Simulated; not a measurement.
# F6ReK2, PBE: a self-consistent calculation at fixed positions

Program: an electronic-structure code (development build), plane waves with its own PAW datasets. The cell is strained, with displaced atoms. It was generated, and needn't be a real material.

## Input

Lengths are in Å, energies in eV and positions fractional. Keys for the starting density, mixing and convergence are left out.

```yaml
crystal:
  lattice:
    - [2.97497, 5.256714, 0.069362]
    - [-2.998062, 5.270046, -0.0428]
    - [0.08797, 0.012028, 4.643298]
  atoms:
    - { symbol: F, position: [0.164124, 0.677468, 0.778778] }
    - { symbol: F, position: [0.160359, 0.159472, 0.779886] }
    - { symbol: F, position: [0.676016, 0.160516, 0.777401] }
    - { symbol: F, position: [0.841952, 0.317706, 0.228451] }
    - { symbol: F, position: [0.313164, 0.84425, 0.218983] }
    - { symbol: F, position: [0.834621, 0.837187, 0.231166] }
    - { symbol: Re, position: [0.000646, 0.993611, 0.995768] }
    - { symbol: K, position: [0.328783, 0.334685, 0.307078] }
    - { symbol: K, position: [0.663457, 0.671449, 0.693249] }
kpoints:
  mp_grid: { grid: [4, 4, 4], shift: [0.5, 0.5, 0.5] }
magnetization:
  spin_polarized: false
scf:
  occupations: { method: fermi_dirac }
  lower_state_search: "off"
hamiltonian:
  pseudopotentials: { kind: paw }
  xc: pbe
basis:
  ecutwfc: 420
```

## Result

- Free energy: -18798.5206 eV per cell, -2088.7245 eV per atom (its zero depends on the PAW datasets)
- Energy extrapolated to zero smearing: -18798.3228 eV per cell
- Valence electrons: 75
- k-points at the start of the run: 32
- Spin: not polarised

Electrons near each atom are the smooth valence density's integral over a sphere (radii in Å: F 0.96, Re 1.40, K 1.40). The spheres may overlap, only waves up to 11 Å⁻¹ are summed, and the values aren't ionic charges.

| Atom | Electrons |
|---|---|
| F 1 | 6.75 |
| F 2 | 6.71 |
| F 3 | 6.71 |
| F 4 | 6.71 |
| F 5 | 6.72 |
| F 6 | 6.70 |
| Re 7 | 14.10 |
| K 8 | 7.79 |
| K 9 | 7.80 |

Long-wave Fourier components of the smooth valence density, as the integral over the cell of the density times exp(-iG·r), in electrons:

| h k l | d, Å | Re | Im |
|---|---|---|---|
| 1 1 0 | 5.263 | 12.7 | 0.33 |
| 0 1 0 | 5.203 | 13.3 | 0.46 |
| 1 0 0 | 5.183 | 13.0 | -0.39 |
| 0 0 1 | 4.641 | 12.7 | 0.19 |
| 1 0 1 | 3.520 | 12.2 | -1.16 |
| 0 1 -1 | 3.517 | 12.8 | 0.10 |
| 1 1 1 | 3.490 | 12.6 | 0.51 |
| 1 1 -1 | 3.472 | 12.5 | -0.35 |
| 0 1 1 | 3.412 | 12.1 | 0.56 |
| 1 0 -1 | 3.398 | 11.8 | -0.24 |
| 1 2 0 | 3.031 | 7.45 | 0.00 |
| 2 1 0 | 3.019 | 7.40 | -0.73 |
| 1 -1 0 | 2.985 | 7.36 | -0.02 |
| 2 2 0 | 2.632 | -11.8 | 0.01 |

This state isn't known to be the ground state.
